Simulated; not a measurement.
# V2O8Cs4Na2, a composed functional: a self-consistent calculation at fixed positions

Program: an electronic-structure code (development build), plane waves with its own PAW datasets. The cell matches entry 1540262 of the Crystallography Open Database, at 0.991 times its volume per atom.

## Input

Lengths are in Å, energies in eV and positions fractional. Keys for the starting density, mixing and convergence are left out.

```yaml
crystal:
  lattice:
    - [8.374982, 0.0, 0.0]
    - [0.0, 6.229136, 0.0]
    - [-0.284504, 0.0, 6.123818]
  atoms:
    - { symbol: V, position: [0.2422, 0.25, 0.2907] }
    - { symbol: V, position: [0.7578, 0.75, 0.7093] }
    - { symbol: O, position: [0.4471, 0.25, 0.3004] }
    - { symbol: O, position: [0.5529, 0.75, 0.6996] }
    - { symbol: Cs, position: [0.5038, 0.25, 0.7994] }
    - { symbol: Cs, position: [0.4962, 0.75, 0.2006] }
    - { symbol: O, position: [0.1756, 0.25, 0.5503] }
    - { symbol: O, position: [0.8244, 0.75, 0.4497] }
    - { symbol: Na, position: [0.0236, 0.25, 0.8673] }
    - { symbol: Na, position: [0.9764, 0.75, 0.1327] }
    - { symbol: O, position: [0.83, 0.529, 0.8486] }
    - { symbol: O, position: [0.17, 0.029, 0.1514] }
    - { symbol: O, position: [0.17, 0.471, 0.1514] }
    - { symbol: O, position: [0.83, 0.971, 0.8486] }
    - { symbol: Cs, position: [0.8149, 0.25, 0.3435] }
    - { symbol: Cs, position: [0.1851, 0.75, 0.6565] }
kpoints:
  mp_grid: { grid: [2, 3, 3], shift: [0.5, 0.0, 0.0] }
magnetization:
  spin_polarized: false
scf:
  occupations: { method: fermi_dirac }
  lower_state_search: "off"
hamiltonian:
  pseudopotentials: { kind: paw }
  xc: { exchange: r2scan, correlation: pbe }
basis:
  ecutwfc: 500
```

## Result

- Free energy: -36118.6217 eV per cell, -2257.4139 eV per atom (its zero depends on the PAW datasets)
- Energy extrapolated to zero smearing: -36118.6217 eV per cell
- Valence electrons: 128
- k-points at the start of the run: 6
- Spin: not polarised

Electrons near each atom are the smooth valence density's integral over a sphere (radii in Å: V 1.40, O 0.95, Cs 1.40, Na 1.40). The spheres may overlap, only waves up to 11 Å⁻¹ are summed, and the values aren't ionic charges.

| Atom | Electrons |
|---|---|
| V 1 | 14.85 |
| V 2 | 14.85 |
| O 3 | 5.73 |
| O 4 | 5.73 |
| Cs 5 | 6.71 |
| Cs 6 | 6.71 |
| O 7 | 5.74 |
| O 8 | 5.74 |
| Na 9 | 8.33 |
| Na 10 | 8.33 |
| O 11 | 5.73 |
| O 12 | 5.73 |
| O 13 | 5.73 |
| O 14 | 5.73 |
| Cs 15 | 6.70 |
| Cs 16 | 6.70 |

Long-wave Fourier components of the smooth valence density, as its integral over the cell times exp(-iG·r), in electrons:

| h k l | d, Å | Re | Im |
|---|---|---|---|
| 1 0 0 | 8.366 | 14.3 | 0.00 |
| 0 0 1 | 6.124 | 0.77 | 0.00 |
| 1 0 -1 | 5.054 | 35.3 | 0.00 |
| 1 1 0 | 4.996 | -29.7 | 0.00 |
| 1 -1 0 | 4.996 | 29.7 | 0.00 |
| 1 0 1 | 4.836 | -17.6 | 0.00 |
| 0 1 1 | 4.367 | -17.0 | 0.00 |
| 0 1 -1 | 4.367 | 17.0 | 0.00 |
| 2 0 0 | 4.183 | -11.5 | 0.00 |
| 1 1 -1 | 3.925 | -0.67 | 0.00 |
| 1 -1 -1 | 3.925 | 0.67 | 0.00 |
| 1 1 1 | 3.820 | 14.6 | 0.00 |
| 1 -1 1 | 3.820 | -14.6 | 0.00 |
| 2 0 -1 | 3.531 | 14.9 | 0.00 |

This state isn't known to be the ground state.
